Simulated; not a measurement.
# F6Rb2Th, a composed functional: a self-consistent calculation at fixed positions

Program: an electronic-structure code (development build), plane waves with its own PAW datasets. The cell is strained, with displaced atoms. It was generated, and needn't be a real material.

## Input

Lengths are in Å, energies in eV and positions fractional. Keys for the starting density, mixing and convergence are left out.

```yaml
crystal:
  lattice:
    - [3.274402, 5.920875, 0.03885]
    - [-3.549294, 6.079584, 0.03391]
    - [0.002762, 0.023488, 3.790345]
  atoms:
    - { symbol: F, position: [0.236103, 0.760486, 0.522562] }
    - { symbol: F, position: [0.765058, 0.969115, 0.495307] }
    - { symbol: F, position: [0.018504, 0.237479, 0.567827] }
    - { symbol: Rb, position: [0.394336, 0.307058, 0.532375] }
    - { symbol: Rb, position: [0.64503, 0.684473, 0.493652] }
    - { symbol: F, position: [0.658256, 0.357175, 0.007033] }
    - { symbol: F, position: [0.35598, 0.022825, 0.966685] }
    - { symbol: F, position: [0.98627, 0.663295, 0.957809] }
    - { symbol: Th, position: [0.967422, 0.001098, 0.071191] }
kpoints:
  mp_grid: { grid: [3, 3, 5], shift: [0.5, 0.5, 0.5] }
magnetization:
  spin_polarized: false
scf:
  occupations: { method: cold, width: 0.1066 }
  lower_state_search: "off"
hamiltonian:
  pseudopotentials: { kind: paw }
  xc: { exchange: r2scan, correlation: pbe }
basis:
  ecutwfc: 500
```

## Result

- Free energy: -24671.3183 eV per cell, -2741.2576 eV per atom (its zero depends on the PAW datasets)
- Energy extrapolated to zero smearing: -24671.3183 eV per cell
- Valence electrons: 72
- k-points at the start of the run: 23
- Spin: not polarised

Electrons near each atom are the smooth valence density's integral over a sphere (radii in Å: F 0.96, Rb 1.40, Th 1.40). The spheres may overlap, only waves up to 11 Å⁻¹ are summed, and the values aren't ionic charges.

| Atom | Electrons |
|---|---|
| F 1 | 6.75 |
| F 2 | 6.82 |
| F 3 | 6.71 |
| Rb 4 | 7.54 |
| Rb 5 | 7.52 |
| F 6 | 6.75 |
| F 7 | 6.72 |
| F 8 | 6.73 |
| Th 9 | 8.34 |

Long-wave Fourier components of the smooth valence density, as its integral over the cell times exp(-iG·r), in electrons:

| h k l | d, Å | Re | Im |
|---|---|---|---|
| 0 1 0 | 6.048 | 9.54 | 0.62 |
| 1 1 0 | 5.995 | 6.17 | 2.28 |
| 1 0 0 | 5.813 | 4.96 | 2.89 |
| 0 0 1 | 3.790 | -5.43 | 4.33 |
| 1 2 0 | 3.520 | -3.94 | -1.79 |
| 1 -1 0 | 3.409 | 3.04 | -5.99 |
| 2 1 0 | 3.381 | -0.17 | 3.85 |
| 1 1 1 | 3.222 | 2.20 | -3.32 |
| 0 1 1 | 3.218 | 1.35 | -3.61 |
| 0 1 -1 | 3.205 | -1.28 | -0.65 |
| 1 1 -1 | 3.186 | -0.82 | 3.21 |
| 1 0 1 | 3.186 | 6.09 | 2.28 |
| 1 0 -1 | 3.164 | -0.70 | 0.45 |
| 0 2 0 | 3.024 | -6.60 | 0.50 |

This state isn't known to be the ground state.
